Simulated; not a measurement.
# Sn2Rb3Au7, a composed functional: a self-consistent calculation at fixed positions

Program: an electronic-structure code (development build), plane waves with its own PAW datasets. The cell is a crystal's, with a point defect. It was generated, and needn't be a real material.

## Input

Lengths are in Å, energies in eV and positions fractional. Keys for the starting density, mixing and convergence are left out.

```yaml
crystal:
  lattice:
    - [6.80563, 0.034184, 0.034569]
    - [-3.373211, 5.746503, -0.037507]
    - [-3.34366, 1.870814, 9.512026]
  atoms:
    - { symbol: Sn, position: [0.440414, 0.519437, 0.359074] }
    - { symbol: Sn, position: [0.544754, 0.468213, 0.645949] }
    - { symbol: Rb, position: [0.784306, 0.163225, 0.44301] }
    - { symbol: Rb, position: [0.171823, 0.829559, 0.562046] }
    - { symbol: Au, position: [0.023649, 0.003496, 0.002711] }
    - { symbol: Au, position: [0.783127, 0.197541, 0.745481] }
    - { symbol: Au, position: [0.788924, 0.847016, 0.754811] }
    - { symbol: Au, position: [0.181497, 0.203836, 0.772483] }
    - { symbol: Au, position: [0.241259, 0.785769, 0.238615] }
    - { symbol: Au, position: [0.826649, 0.82039, 0.221968] }
    - { symbol: Au, position: [0.212244, 0.185832, 0.237644] }
    - { symbol: Rb, position: [0.665247, 0.301024, 0.074872] }
kpoints:
  mp_grid: { grid: [3, 3, 2], shift: [0.0, 0.5, 0.0] }
magnetization:
  spin_polarized: false
scf:
  occupations: { method: fermi_dirac }
  lower_state_search: "off"
hamiltonian:
  pseudopotentials: { kind: paw }
  xc: { exchange: { rpw86: 0.58, rpbe: 0.42 }, correlation: pbe }
basis:
  ecutwfc: 420
```

## Result

- Free energy: -114398.7637 eV per cell, -9533.2303 eV per atom (its zero depends on the PAW datasets)
- Energy extrapolated to zero smearing: -114398.7340 eV per cell
- Valence electrons: 188
- k-points at the start of the run: 10
- Spin: not polarised

Electrons near each atom are the smooth valence density's integral over a sphere (radii in Å: Sn 1.40, Rb 1.40, Au 1.40). The spheres may overlap, only waves up to 11 Å⁻¹ are summed, and the values aren't ionic charges.

| Atom | Electrons |
|---|---|
| Sn 1 | 12.50 |
| Sn 2 | 12.39 |
| Rb 3 | 7.48 |
| Rb 4 | 7.46 |
| Au 5 | 17.95 |
| Au 6 | 18.07 |
| Au 7 | 18.17 |
| Au 8 | 18.01 |
| Au 9 | 17.89 |
| Au 10 | 17.91 |
| Au 11 | 18.05 |
| Rb 12 | 7.45 |

Long-wave Fourier components of the smooth valence density, as its integral over the cell times exp(-iG·r), in electrons:

| h k l | d, Å | Re | Im |
|---|---|---|---|
| 0 0 1 | 9.536 | 2.33 | -3.28 |
| 1 0 0 | 5.772 | 21.9 | 2.37 |
| 1 -1 -1 | 5.702 | 28.0 | -9.53 |
| 0 1 0 | 5.657 | 34.5 | -9.63 |
| 1 0 -1 | 5.433 | 58.4 | -2.53 |
| 1 -1 0 | 5.426 | 57.4 | 0.63 |
| 0 1 1 | 5.333 | 53.3 | -1.49 |
| 0 0 2 | 4.768 | -68.0 | -11.3 |
| 1 0 1 | 4.557 | -8.07 | 3.77 |
| 0 1 -1 | 4.503 | -3.54 | -6.57 |
| 1 -1 -2 | 4.493 | -6.01 | -15.3 |
| 1 -1 1 | 4.110 | -0.81 | -2.83 |
| 1 0 -2 | 4.092 | -9.87 | 2.30 |
| 0 1 2 | 4.046 | -3.46 | -2.62 |

This state isn't known to be the ground state.
